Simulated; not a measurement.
# Ru3B2Ce, r2SCAN with spin-orbit coupling: a self-consistent calculation at fixed positions

Program: an electronic-structure code (development build), plane waves with its own PAW datasets. The cell is strained, with displaced atoms. It was generated, and needn't be a real material.

## Input

Lengths are in Å, energies in eV and positions fractional. Keys for the starting density, mixing and convergence are left out.

```yaml
crystal:
  lattice:
    - [5.49365604, 0.00273405, -0.00996629]
    - [-2.74446027, 4.66021841, 0.00794478]
    - [-0.00539337, 0.00185066, 2.95023697]
  atoms:
    - { symbol: Ru, position: [0.4998012, 0.00347474, 0.49960784] }
    - { symbol: Ru, position: [0.50193144, 0.49925059, 0.49813392] }
    - { symbol: Ru, position: [0.99680361, 0.49803987, 0.50920235] }
    - { symbol: B, position: [0.33458541, 0.66249998, 0.99987564] }
    - { symbol: B, position: [0.67327, 0.33827024, 0.01125296] }
    - { symbol: Ce, position: [0.00600605, 0.99956698, 0.98913131] }
kpoints:
  mp_grid: { grid: [4, 4, 6], shift: [0.0, 0.0, 0.5] }
magnetization:
  noncollinear: true
  spin_orbit: true
scf:
  occupations: { method: fermi_dirac, width: 0.0628 }
hamiltonian:
  pseudopotentials: { kind: paw_fr }
  xc: r2scan
basis:
  ecutwfc: 500
```

## Result

- Free energy: -24543.9448 eV per cell, -4090.6575 eV per atom (its zero depends on the PAW datasets)
- Energy extrapolated to zero smearing: -24543.9160 eV per cell
- Valence electrons: 66
- k-points at the start of the run: 48
- Spin: spinor wavefunctions, with every site's spin moment under 0.01 μB

Electrons near each atom are the smooth valence density's integral over a sphere (radii in Å: Ru 1.40, B 1.15, Ce 1.40). The spheres may overlap, only waves up to 11 Å⁻¹ are summed, and the values aren't ionic charges.

| Atom | Electrons |
|---|---|
| Ru 1 | 15.70 |
| Ru 2 | 15.71 |
| Ru 3 | 15.72 |
| B 4 | 3.29 |
| B 5 | 3.38 |
| Ce 6 | 9.54 |

Long-wave Fourier components of the smooth valence density, as its integral over the cell times exp(-iG·r), in electrons:

| h k l | d, Å | Re | Im |
|---|---|---|---|
| 1 0 0 | 4.735 | -7.17 | 0.15 |
| 1 -1 0 | 4.731 | -7.18 | -0.90 |
| 0 1 0 | 4.662 | -7.32 | -0.48 |
| 0 0 1 | 2.950 | -21.4 | 0.62 |
| 2 -1 0 | 2.747 | -2.86 | -0.20 |
| 1 1 0 | 2.706 | -2.90 | -0.37 |
| 1 -2 0 | 2.704 | -2.89 | -0.46 |
| 1 -1 -1 | 2.508 | 10.2 | 0.57 |
| 1 0 -1 | 2.507 | 10.1 | -1.17 |
| 1 0 1 | 2.501 | 10.2 | 0.49 |
| 1 -1 1 | 2.499 | 9.98 | -0.01 |
| 0 1 1 | 2.494 | 9.89 | 0.18 |
| 0 1 -1 | 2.491 | 9.99 | 0.46 |
| 2 0 0 | 2.368 | 23.9 | -0.01 |

This state isn't known to be the ground state. An open f shell has many self-consistent states, and a run often ends in a higher one.
